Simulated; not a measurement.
# Pb4Yb4, PBE: a self-consistent calculation at fixed positions

Program: an electronic-structure code (development build), plane waves with its own PAW datasets. The cell matches entry 1537924 of the Crystallography Open Database, at 1.042 times its volume per atom.

## Input

Lengths are in Å, energies in eV and positions fractional. Keys for the starting density, mixing and convergence are left out.

```yaml
crystal:
  lattice:
    - [10.31147436, 0.0, 0.0]
    - [0.0, 5.15573718, 0.0]
    - [0.0, 0.0, 4.50480635]
  atoms:
    - { symbol: Pb, position: [0.0, 0.0, 0.0] }
    - { symbol: Pb, position: [0.5, 0.0, 0.0] }
    - { symbol: Pb, position: [0.25, 0.5, 0.0] }
    - { symbol: Pb, position: [0.75, 0.5, 0.0] }
    - { symbol: Yb, position: [0.0, 0.5, 0.5] }
    - { symbol: Yb, position: [0.5, 0.5, 0.5] }
    - { symbol: Yb, position: [0.25, 0.0, 0.5] }
    - { symbol: Yb, position: [0.75, 0.0, 0.5] }
kpoints:
  mp_grid: { grid: [2, 4, 4], shift: [0.5, 0.5, 0.0] }
magnetization:
  spin_polarized: true
scf:
  occupations: { method: fermi_dirac }
hamiltonian:
  pseudopotentials: { kind: paw }
  xc: pbe
basis:
  ecutwfc: 420
```

## Result

- Free energy: -102809.5160 eV per cell, -12851.1895 eV per atom (its zero depends on the PAW datasets)
- Energy extrapolated to zero smearing: -102809.3117 eV per cell
- Valence electrons: 152
- k-points at the start of the run: 6
- Spin: collinear, with every site's spin moment under 0.01 μB

Electrons near each atom are the smooth valence density's integral over a sphere (radii in Å: Pb 1.40, Yb 1.40). The spheres may overlap, only waves up to 11 Å⁻¹ are summed, and the values aren't ionic charges.

| Atom | Electrons |
|---|---|
| Pb 1 | 12.08 |
| Pb 2 | 12.08 |
| Pb 3 | 12.08 |
| Pb 4 | 12.08 |
| Yb 5 | 21.99 |
| Yb 6 | 21.99 |
| Yb 7 | 21.99 |
| Yb 8 | 21.99 |

Long-wave Fourier components of the smooth valence density, as its integral over the cell times exp(-iG·r), in electrons:

| h k l | d, Å | Re | Im |
|---|---|---|---|
| 0 0 1 | 4.505 | -37.6 | 0.00 |
| 2 1 0 | 3.646 | -36.5 | 0.00 |
| 2 -1 0 | 3.646 | -36.5 | 0.00 |
| 2 1 1 | 2.834 | 91.5 | 0.00 |
| 2 1 -1 | 2.834 | 91.5 | 0.00 |
| 2 -1 1 | 2.834 | 91.5 | 0.00 |
| 2 -1 -1 | 2.834 | 91.5 | 0.00 |
| 0 2 0 | 2.578 | 84.8 | 0.00 |
| 4 0 0 | 2.578 | 84.8 | 0.00 |
| 0 0 2 | 2.252 | 73.9 | 0.00 |
| 0 2 1 | 2.237 | -33.3 | 0.00 |
| 0 2 -1 | 2.237 | -33.3 | 0.00 |
| 4 0 1 | 2.237 | -33.3 | 0.00 |
| 4 0 -1 | 2.237 | -33.3 | 0.00 |

This state isn't known to be the ground state.
